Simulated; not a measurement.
# ZnTm, r2SCAN: a self-consistent calculation at fixed positions

Program: an electronic-structure code (development build), plane waves with its own PAW datasets. The cell is a known structure type with other elements put in, then strained and with its atoms displaced. It was generated, and needn't be a real material.

## Input

Lengths are in Å, energies in eV and positions fractional. Keys for the starting density, mixing and convergence are left out.

```yaml
crystal:
  lattice:
    - [3.618871, -0.037576, -0.018547]
    - [-0.037576, 3.455475, -0.017756]
    - [-0.018547, -0.017756, 3.548654]
  atoms:
    - { symbol: Zn, position: [0.512874, 0.540732, 0.483462] }
    - { symbol: Tm, position: [0.9567, 0.937329, 0.069124] }
kpoints:
  mp_grid: { grid: [5, 5, 5], shift: [0.0, 0.0, 0.5] }
magnetization:
  spin_polarized: false
scf:
  occupations: { method: fermi_dirac, width: 0.0239 }
  lower_state_search: standard
hamiltonian:
  pseudopotentials: { kind: paw }
  xc: r2scan
basis:
  ecutwfc: 500
```

## Result

- Free energy: -16247.7854 eV per cell, -8123.8927 eV per atom (its zero depends on the PAW datasets)
- Energy extrapolated to zero smearing: -16247.7708 eV per cell
- Valence electrons: 35
- k-points at the start of the run: 63
- Spin: not polarised

Electrons near each atom are the smooth valence density's integral over a sphere (radii in Å: Zn 1.40, Tm 1.40). The spheres may overlap, only waves up to 11 Å⁻¹ are summed, and the values aren't ionic charges.

| Atom | Electrons |
|---|---|
| Zn 1 | 11.33 |
| Tm 2 | 20.93 |

Long-wave Fourier components of the smooth valence density, as its integral over the cell times exp(-iG·r), in electrons:

| h k l | d, Å | Re | Im |
|---|---|---|---|
| 1 0 0 | 3.618 | 7.42 | 5.44 |
| 0 0 1 | 3.548 | 6.41 | -8.23 |
| 0 1 0 | 3.455 | 6.84 | 8.87 |
| 1 0 -1 | 2.547 | 18.3 | 7.81 |
| 1 -1 0 | 2.526 | 21.5 | -0.40 |
| 1 0 1 | 2.520 | 21.5 | -2.11 |
| 0 1 -1 | 2.488 | 16.5 | 7.65 |
| 1 1 0 | 2.472 | 18.0 | 6.13 |
| 0 1 1 | 2.463 | 21.3 | -1.70 |
| 1 -1 1 | 2.058 | 4.07 | -8.17 |
| 1 -1 -1 | 2.058 | 5.06 | 3.26 |
| 1 1 -1 | 2.043 | -0.32 | 13.5 |
| 1 1 1 | 2.015 | 5.35 | 4.19 |
| 2 0 0 | 1.809 | 14.7 | 4.49 |

This state isn't known to be the ground state.
